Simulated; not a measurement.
# WBr6, a composed functional: a self-consistent calculation at fixed positions

Program: an electronic-structure code (development build), plane waves with its own PAW datasets. The cell is a known structure type with other elements put in, at an estimated volume. It was generated, and needn't be a real material.

## Input

Lengths are in Å, energies in eV and positions fractional. Keys for the starting density, mixing and convergence are left out.

```yaml
crystal:
  lattice:
    - [3.265428, 5.655884, 0.0]
    - [-3.265428, 5.655884, 0.0]
    - [-3.265428, 1.885291, 5.964448]
  atoms:
    - { symbol: W, position: [0.0, 0.0, 0.0] }
    - { symbol: Br, position: [0.375, 0.84, 0.24] }
    - { symbol: Br, position: [0.785, 0.135, 0.24] }
    - { symbol: Br, position: [0.08, 0.545, 0.24] }
    - { symbol: Br, position: [0.625, 0.16, 0.76] }
    - { symbol: Br, position: [0.215, 0.865, 0.76] }
    - { symbol: Br, position: [0.92, 0.455, 0.76] }
kpoints:
  mp_grid: { grid: [4, 4, 3], shift: [0.0, 0.0, 0.0] }
magnetization:
  spin_polarized: false
scf:
  occupations: { method: fermi_dirac, width: 0.0367 }
  lower_state_search: "off"
hamiltonian:
  pseudopotentials: { kind: paw }
  xc: { exchange: { rpbe: 0.13, pbe: 0.87 }, correlation: pbe }
basis:
  ecutwfc: 420
```

## Result

- Free energy: -27093.4273 eV per cell, -3870.4896 eV per atom (its zero depends on the PAW datasets)
- Energy extrapolated to zero smearing: -27093.4273 eV per cell
- Valence electrons: 56
- k-points at the start of the run: 26
- Spin: not polarised

Electrons near each atom are the smooth valence density's integral over a sphere (radii in Å: W 1.40, Br 1.40). The spheres may overlap, only waves up to 11 Å⁻¹ are summed, and the values aren't ionic charges.

| Atom | Electrons |
|---|---|
| W 1 | 12.57 |
| Br 2 | 6.13 |
| Br 3 | 6.13 |
| Br 4 | 6.13 |
| Br 5 | 6.13 |
| Br 6 | 6.13 |
| Br 7 | 6.13 |

Long-wave Fourier components of the smooth valence density, as its integral over the cell times exp(-iG·r), in electrons:

| h k l | d, Å | Re | Im |
|---|---|---|---|
| 0 0 1 | 5.964 | 13.6 | 0.00 |
| 0 1 1 | 5.393 | 15.1 | 0.00 |
| 1 0 0 | 5.393 | 15.1 | 0.00 |
| 1 1 0 | 5.393 | 15.1 | 0.00 |
| 1 0 -1 | 4.781 | 12.7 | 0.00 |
| 0 1 0 | 4.781 | 12.7 | 0.00 |
| 1 1 1 | 4.781 | 12.7 | 0.00 |
| 0 1 2 | 3.509 | 6.91 | 0.00 |
| 1 0 1 | 3.509 | 6.91 | 0.00 |
| 1 1 -1 | 3.509 | 6.91 | 0.00 |
| 1 -1 -1 | 3.265 | -1.30 | 0.00 |
| 2 1 0 | 3.265 | -1.30 | 0.00 |
| 1 2 1 | 3.265 | -1.30 | 0.00 |
| 0 1 -1 | 3.024 | 5.08 | 0.00 |

This state isn't known to be the ground state.
